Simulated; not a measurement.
# Au2Rb2I6, a composed functional: a self-consistent calculation at fixed positions

Program: an electronic-structure code (development build), plane waves with its own PAW datasets. The cell matches entry 2206809 of the Crystallography Open Database, at 1.012 times its volume per atom. It carries a charge of -2 e.

## Input

Lengths are in Å, energies in eV and positions fractional. Keys for the starting density, mixing and convergence are left out.

```yaml
crystal:
  lattice:
    - [3.385205, 3.981909, 5.925585]
    - [3.385205, -3.981909, 5.925585]
    - [8.76, 0.0, 0.0]
  atoms:
    - { symbol: Au, position: [0.0, 0.0, 0.0] }
    - { symbol: Au, position: [0.5, 0.5, 0.5] }
    - { symbol: Rb, position: [0.7328, 0.7328, 0.7643] }
    - { symbol: Rb, position: [0.2672, 0.2672, 0.2357] }
    - { symbol: I, position: [0.27012, 0.80132, 0.18228] }
    - { symbol: I, position: [0.19868, 0.72988, 0.81772] }
    - { symbol: I, position: [0.72988, 0.19868, 0.81772] }
    - { symbol: I, position: [0.80132, 0.27012, 0.18228] }
    - { symbol: I, position: [0.71716, 0.71716, 0.35074] }
    - { symbol: I, position: [0.28284, 0.28284, 0.64926] }
kpoints:
  mp_grid: { grid: [2, 2, 1], shift: [0, 0, 0] }
magnetization:
  spin_polarized: false
scf:
  occupations: { method: fermi_dirac, width: 0.1072 }
hamiltonian:
  pseudopotentials: { kind: paw }
  xc:
    exchange: hjs_pbesol
    correlation: pbesol
    exx: { coeff: 0.281, omega: 0.286 }
total_charge: -2
basis:
  ecutwfc: 420
```

## Result

The hybrid ran on the mesh above. Its free energy and density were then corrected to a 3×3×3 mesh, by adding the change that a PBEsol run showed between the two meshes.

- Free energy: -77339.6747 eV per cell, -7733.9675 eV per atom (its zero depends on the PAW datasets)
- Valence electrons: 160
- k-points at the start of the run: 3
- Spin: not polarised

Electrons near each atom are the smooth valence density's integral over a sphere (radii in Å: Au 1.40, Rb 1.40, I 1.40). The spheres may overlap, only waves up to 11 Å⁻¹ are summed, and the values aren't ionic charges.

| Atom | Electrons |
|---|---|
| Au 1 | 18.05 |
| Au 2 | 17.91 |
| Rb 3 | 7.46 |
| Rb 4 | 7.46 |
| I 5 | 15.22 |
| I 6 | 15.22 |
| I 7 | 15.22 |
| I 8 | 15.22 |
| I 9 | 15.21 |
| I 10 | 15.21 |

Long-wave Fourier components of the smooth valence density, as the integral over the cell of the density times exp(-iG·r), in electrons:

| h k l | d, Å | Re | Im |
|---|---|---|---|
| 0 0 1 | 7.606 | 8.72 | 0.00 |
| 0 1 0 | 6.610 | -2.06 | 0.00 |
| 1 0 0 | 6.610 | -2.06 | 0.00 |
| 1 1 1 | 6.489 | 6.95 | 0.00 |
| 1 1 0 | 5.926 | 45.9 | 0.00 |
| 0 1 1 | 5.856 | 47.1 | 0.00 |
| 1 0 1 | 5.856 | 47.1 | 0.00 |
| 1 0 -1 | 4.420 | 27.3 | 0.00 |
| 0 1 -1 | 4.420 | 27.3 | 0.00 |
| 1 1 2 | 4.320 | 10.4 | 0.00 |
| 1 -1 0 | 3.982 | 15.4 | 0.00 |
| 1 2 1 | 3.949 | 13.1 | 0.00 |
| 2 1 1 | 3.949 | 13.1 | 0.00 |
| 1 1 -1 | 3.841 | 55.2 | 0.00 |

This state isn't known to be the ground state.
